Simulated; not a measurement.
# CaCuIr2, PBE0: a self-consistent calculation at fixed positions

Program: an electronic-structure code (development build), plane waves with its own PAW datasets. The cell is a known structure type with other elements put in, at an estimated volume. It was generated, and needn't be a real material.

## Input

Lengths are in Å, energies in eV and positions fractional. Keys for the starting density, mixing and convergence are left out.

```yaml
crystal:
  lattice:
    - [4.225301, 0.0, 0.0]
    - [0.0, 4.225301, 0.0]
    - [0.0, 0.0, 3.481509]
  atoms:
    - { symbol: Ca, position: [0.5, 0.5, 0.5] }
    - { symbol: Cu, position: [0.0, 0.0, 0.0] }
    - { symbol: Ir, position: [0.0, 0.5, 0.0] }
    - { symbol: Ir, position: [0.5, 0.0, 0.0] }
kpoints:
  mp_grid: { grid: [3, 3, 3], shift: [0, 0, 0] }
magnetization:
  spin_polarized: false
scf:
  occupations: { method: fermi_dirac }
hamiltonian:
  pseudopotentials: { kind: paw }
  xc: pbe0
basis:
  ecutwfc: 420
```

## Result

The hybrid ran on the mesh above. Its free energy and density were then corrected to a 4×4×5 mesh, by adding the change that a PBE run showed between the two meshes.

- Free energy: -32304.2402 eV per cell, -8076.0600 eV per atom (its zero depends on the PAW datasets)
- Valence electrons: 63
- k-points at the start of the run: 6
- Spin: not polarised

Electrons near each atom are the smooth valence density's integral over a sphere (radii in Å: Ca 1.40, Cu 1.40, Ir 1.40). The spheres may overlap, only waves up to 11 Å⁻¹ are summed, and the values aren't ionic charges.

| Atom | Electrons |
|---|---|
| Ca 1 | 8.97 |
| Cu 2 | 20.68 |
| Ir 3 | 16.49 |
| Ir 4 | 16.49 |

Long-wave Fourier components of the smooth valence density, as its integral over the cell times exp(-iG·r), in electrons:

| h k l | d, Å | Re | Im |
|---|---|---|---|
| 0 1 0 | 4.225 | 9.19 | 0.00 |
| 1 0 0 | 4.225 | 9.19 | 0.00 |
| 0 0 1 | 3.482 | 31.8 | 0.00 |
| 1 1 0 | 2.988 | 0.30 | 0.00 |
| 1 -1 0 | 2.988 | 0.30 | 0.00 |
| 0 1 1 | 2.687 | 18.8 | 0.00 |
| 0 1 -1 | 2.687 | 18.8 | 0.00 |
| 1 0 1 | 2.687 | 18.8 | 0.00 |
| 1 0 -1 | 2.687 | 18.8 | 0.00 |
| 1 1 1 | 2.267 | -5.88 | 0.00 |
| 1 1 -1 | 2.267 | -5.88 | 0.00 |
| 1 -1 1 | 2.267 | -5.88 | 0.00 |
| 1 -1 -1 | 2.267 | -5.88 | 0.00 |
| 0 2 0 | 2.113 | 28.2 | 0.00 |

This state isn't known to be the ground state.
